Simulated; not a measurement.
# SnHgYb2S4, a composed functional: a self-consistent calculation at fixed positions

Program: an electronic-structure code (development build), plane waves with its own PAW datasets. The cell is a slab in vacuum. It was generated, and needn't be a real material.

## Input

Lengths are in Å, energies in eV and positions fractional. Keys for the starting density, mixing and convergence are left out.

```yaml
crystal:
  lattice:
    - [6.149621, 0.0, 0.0]
    - [1.85916, 5.770998, 0.0]
    - [0.0, 0.0, 13.151995]
  atoms:
    - { symbol: Sn, position: [0.326723, 0.322418, 0.283098] }
    - { symbol: Hg, position: [0.106179, 0.123917, 0.095332] }
    - { symbol: Yb, position: [0.818991, 0.821765, 0.280126] }
    - { symbol: Yb, position: [0.60581, 0.609931, 0.105212] }
    - { symbol: S, position: [0.711342, 0.068558, 0.063227] }
    - { symbol: S, position: [0.155273, 0.502378, 0.130629] }
    - { symbol: S, position: [0.707311, 0.360479, 0.302695] }
    - { symbol: S, position: [0.298372, 0.939838, 0.257418] }
kpoints:
  mp_grid: { grid: [3, 3, 1], shift: [0.5, 0.0, 0.0] }
magnetization:
  spin_polarized: false
scf:
  occupations: { method: fermi_dirac }
  lower_state_search: "off"
hamiltonian:
  pseudopotentials: { kind: paw }
  xc: { exchange: b88, correlation: lda }
basis:
  ecutwfc: 420
```

## Result

- Free energy: -51567.4435 eV per cell, -6445.9304 eV per atom (its zero depends on the PAW datasets)
- Energy extrapolated to zero smearing: -51567.3754 eV per cell
- Valence electrons: 106
- k-points at the start of the run: 5
- Spin: not polarised

Electrons near each atom are the smooth valence density's integral over a sphere (radii in Å: Sn 1.40, Hg 1.40, Yb 1.40, S 1.32). The spheres may overlap, only waves up to 11 Å⁻¹ are summed, and the values aren't ionic charges.

| Atom | Electrons |
|---|---|
| Sn 1 | 12.44 |
| Hg 2 | 18.64 |
| Yb 3 | 21.96 |
| Yb 4 | 21.97 |
| S 5 | 5.22 |
| S 6 | 5.47 |
| S 7 | 5.35 |
| S 8 | 5.43 |

Long-wave Fourier components of the smooth valence density, as its integral over the cell times exp(-iG·r), in electrons:

| h k l | d, Å | Re | Im |
|---|---|---|---|
| 0 0 1 | 13.152 | 34.4 | -79.1 |
| 0 0 2 | 6.576 | -25.4 | -29.8 |
| 1 0 0 | 5.853 | -0.72 | 11.8 |
| 0 1 0 | 5.771 | 1.08 | 5.49 |
| 1 0 1 | 5.348 | 8.14 | 0.70 |
| 1 0 -1 | 5.348 | -10.3 | 0.17 |
| 0 1 1 | 5.285 | 5.79 | -1.94 |
| 0 1 -1 | 5.285 | -8.57 | -0.88 |
| 1 1 0 | 4.935 | -10.0 | -9.61 |
| 1 1 1 | 4.621 | 7.22 | -13.5 |
| 1 1 -1 | 4.621 | 5.62 | -37.7 |
| 0 0 3 | 4.384 | 7.61 | -8.37 |
| 1 0 2 | 4.372 | -3.80 | -2.78 |
| 1 0 -2 | 4.372 | 1.50 | -6.89 |

This state isn't known to be the ground state.
